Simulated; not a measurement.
# Nb2P2, PBE +U: a self-consistent calculation at fixed positions

Program: an electronic-structure code (development build), plane waves with its own PAW datasets. The cell is a known structure type with other elements put in, at an estimated volume. It was generated, and needn't be a real material.

## Input

Lengths are in Å, energies in eV and positions fractional. Keys for the starting density, mixing and convergence are left out.

```yaml
crystal:
  lattice:
    - [5.36353911, 2.68176956, 2.68176956]
    - [2.68176956, 5.36353911, 2.68176956]
    - [2.68176956, 2.68176956, 5.36353911]
  atoms:
    - { symbol: Nb, position: [0.0, 0.0, 0.0], spin: 2.0 }
    - { symbol: Nb, position: [0.5, 0.5, 0.5], spin: 2.0 }
    - { symbol: P, position: [0.25, 0.25, 0.25] }
    - { symbol: P, position: [0.75, 0.75, 0.75] }
kpoints:
  mp_grid: { grid: [6, 6, 6], shift: [0.5, 0.5, 0.5] }
magnetization:
  spin_polarized: true
scf:
  occupations: { method: fermi_dirac }
hamiltonian:
  pseudopotentials: { kind: paw }
  xc: pbe
  hubbard:
    projectors: all-electron-ortho-atomic
    sites: [{ species: Nb, l: d, u_eff: 3.11 }]
basis:
  ecutwfc: 420
```

## Result

- Free energy: -10610.9569 eV per cell, -2652.7392 eV per atom (its zero depends on the PAW datasets)
- Energy extrapolated to zero smearing: -10610.9406 eV per cell
- Valence electrons: 36
- k-points at the start of the run: 108 (the crystal's symmetry wasn't imposed)
- Spin: collinear
- Total spin moment of the cell: about 0.0 μB

Electrons near each atom are the smooth valence density's integral over a sphere (radii in Å: Nb 1.40, P 1.39). The spheres may overlap, only waves up to 11 Å⁻¹ are summed, and the values aren't ionic charges. The spin moments are the program's own, from other spheres that don't overlap.

| Atom | Electrons | Spin moment, μB |
|---|---|---|
| Nb 1 | 11.13 | -1.32 |
| Nb 2 | 11.13 | 1.32 |
| P 3 | 4.72 | 0.00 |
| P 4 | 4.72 | 0.00 |

Long-wave Fourier components of the smooth valence density, as its integral over the cell times exp(-iG·r), in electrons:

| h k l | d, Å | Re | Im |
|---|---|---|---|
| 2 2 2 | 3.097 | 10.2 | 0.00 |
| 0 1 1 | 3.097 | 10.0 | 0.00 |
| 1 0 1 | 3.097 | 10.0 | 0.00 |
| 1 1 0 | 3.097 | 10.0 | 0.00 |
| 1 2 1 | 2.682 | 14.5 | 0.00 |
| 2 1 1 | 2.682 | 14.5 | 0.00 |
| 1 1 2 | 2.682 | 14.5 | 0.00 |
| 2 3 3 | 1.896 | 7.30 | 0.00 |
| 3 3 2 | 1.896 | 7.30 | 0.00 |
| 3 2 3 | 1.896 | 7.30 | 0.00 |
| 1 -1 0 | 1.896 | 6.85 | 0.00 |
| 0 1 -1 | 1.896 | 6.85 | 0.00 |
| 1 0 -1 | 1.896 | 6.85 | 0.00 |
| 3 4 3 | 1.617 | 5.00 | 0.00 |

This state isn't known to be the ground state.
